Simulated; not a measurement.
# Hg2Fe2O6, r2SCAN: a self-consistent calculation at fixed positions

Program: an electronic-structure code (development build), plane waves with its own PAW datasets. The cell is a known structure type with other elements put in, at an estimated volume. It was generated, and needn't be a real material.

## Input

Lengths are in Å, energies in eV and positions fractional. Keys for the starting density, mixing and convergence are left out.

```yaml
crystal:
  lattice:
    - [5.3836472, 0.0, 0.0]
    - [-2.69182311, 4.66238328, 0.0]
    - [-2.69182311, 1.55412809, 4.46596328]
  atoms:
    - { symbol: Hg, position: [0.0, 0.0, 0.0] }
    - { symbol: Hg, position: [0.5, 0.5, 0.5] }
    - { symbol: Fe, position: [0.22288, 0.77712, 0.66864] }
    - { symbol: Fe, position: [0.72288, 0.27712, 0.16864] }
    - { symbol: O, position: [0.40564, 0.06156, 0.86632] }
    - { symbol: O, position: [0.93844, 0.47776, 0.86632] }
    - { symbol: O, position: [0.52224, 0.59436, 0.86632] }
    - { symbol: O, position: [0.43844, 0.09436, 0.36632] }
    - { symbol: O, position: [0.02224, 0.56156, 0.36632] }
    - { symbol: O, position: [0.90564, 0.97776, 0.36632] }
kpoints:
  mp_grid: { grid: [4, 4, 4], shift: [0.0, 0.0, 0.0] }
magnetization:
  spin_polarized: false
scf:
  occupations: { method: gaussian, width: 0.0447 }
  lower_state_search: "off"
hamiltonian:
  pseudopotentials: { kind: paw }
  xc: r2scan
basis:
  ecutwfc: 500
```

## Result

- Free energy: -40027.9767 eV per cell, -4002.7977 eV per atom (its zero depends on the PAW datasets)
- Energy extrapolated to zero smearing: -40027.9667 eV per cell
- Valence electrons: 108
- k-points at the start of the run: 13
- Spin: not polarised

Electrons near each atom are the smooth valence density's integral over a sphere (radii in Å: Hg 1.40, Fe 1.40, O 0.95). The spheres may overlap, only waves up to 11 Å⁻¹ are summed, and the values aren't ionic charges.

| Atom | Electrons |
|---|---|
| Hg 1 | 18.53 |
| Hg 2 | 18.53 |
| Fe 3 | 16.53 |
| Fe 4 | 16.53 |
| O 5 | 5.64 |
| O 6 | 5.64 |
| O 7 | 5.64 |
| O 8 | 5.64 |
| O 9 | 5.64 |
| O 10 | 5.64 |

Long-wave Fourier components of the smooth valence density, as its integral over the cell times exp(-iG·r), in electrons:

| h k l | d, Å | Re | Im |
|---|---|---|---|
| 1 -1 0 | 3.827 | -0.70 | -14.8 |
| 0 1 1 | 3.827 | -0.70 | -14.8 |
| 1 0 -1 | 3.827 | -0.70 | 14.8 |
| 0 1 -1 | 2.720 | 34.8 | -7.57 |
| 1 0 1 | 2.720 | 34.8 | 7.57 |
| 1 -1 -2 | 2.720 | 34.8 | -7.57 |
| 1 -2 -1 | 2.692 | 34.7 | 0.00 |
| 2 -1 -1 | 2.692 | 34.7 | 0.00 |
| 1 1 0 | 2.692 | 34.7 | 0.00 |
| 1 1 1 | 2.305 | 7.34 | -6.52 |
| 1 -2 0 | 2.305 | 7.34 | -6.52 |
| 1 -2 -2 | 2.305 | -7.34 | -6.52 |
| 2 -1 0 | 2.305 | -7.34 | 6.52 |
| 2 -1 -2 | 2.305 | 7.34 | 6.52 |

This state isn't known to be the ground state.
